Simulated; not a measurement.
# Sr2Ag4, r2SCAN: a self-consistent calculation at fixed positions

Program: an electronic-structure code (development build), plane waves with its own PAW datasets. The cell matches entry 1509720 of the Crystallography Open Database, at 0.992 times its volume per atom.

## Input

Lengths are in Å, energies in eV and positions fractional. Keys for the starting density, mixing and convergence are left out.

```yaml
crystal:
  lattice:
    - [-2.401814, 3.844299, 4.120031]
    - [4.803628, 0.0, 0.0]
    - [2.401814, 3.844299, -4.120031]
  atoms:
    - { symbol: Sr, position: [0.3, 0.05, 0.2] }
    - { symbol: Sr, position: [0.7, 0.95, 0.8] }
    - { symbol: Ag, position: [0.89, 0.34, 0.21] }
    - { symbol: Ag, position: [0.29, 0.34, 0.61] }
    - { symbol: Ag, position: [0.11, 0.66, 0.79] }
    - { symbol: Ag, position: [0.71, 0.66, 0.39] }
kpoints:
  mp_grid: { grid: [3, 4, 3], shift: [0.5, 0.5, 0.5] }
magnetization:
  spin_polarized: false
scf:
  occupations: { method: gaussian, width: 0.0859 }
  lower_state_search: "off"
hamiltonian:
  pseudopotentials: { kind: paw }
  xc: r2scan
basis:
  ecutwfc: 500
```

## Result

- Free energy: -37527.7037 eV per cell, -6254.6173 eV per atom (its zero depends on the PAW datasets)
- Energy extrapolated to zero smearing: -37527.7005 eV per cell
- Valence electrons: 96
- k-points at the start of the run: 12
- Spin: not polarised

Electrons near each atom are the smooth valence density's integral over a sphere (radii in Å: Sr 1.40, Ag 1.40). The spheres may overlap, only waves up to 11 Å⁻¹ are summed, and the values aren't ionic charges.

| Atom | Electrons |
|---|---|
| Sr 1 | 8.01 |
| Sr 2 | 8.01 |
| Ag 3 | 18.10 |
| Ag 4 | 18.10 |
| Ag 5 | 18.10 |
| Ag 6 | 18.10 |

Long-wave Fourier components of the smooth valence density, as its integral over the cell times exp(-iG·r), in electrons:

| h k l | d, Å | Re | Im |
|---|---|---|---|
| 0 0 1 | 5.622 | -12.8 | 0.00 |
| 1 0 0 | 5.622 | 12.8 | 0.00 |
| 0 1 0 | 4.150 | -20.7 | 0.00 |
| 1 -1 -1 | 4.150 | -20.7 | 0.00 |
| 1 0 -1 | 4.120 | -15.8 | 0.00 |
| 0 1 1 | 4.074 | 0.02 | 0.00 |
| 1 -1 0 | 4.074 | -0.02 | 0.00 |
| 1 0 1 | 3.844 | 35.8 | 0.00 |
| 0 1 -1 | 2.897 | 18.9 | 0.00 |
| 1 1 0 | 2.897 | -18.9 | 0.00 |
| 1 -1 -2 | 2.897 | 18.9 | 0.00 |
| 2 -1 -1 | 2.897 | -18.9 | 0.00 |
| 0 1 2 | 2.820 | -29.1 | 0.00 |
| 1 1 1 | 2.820 | -29.0 | 0.00 |

This state isn't known to be the ground state.
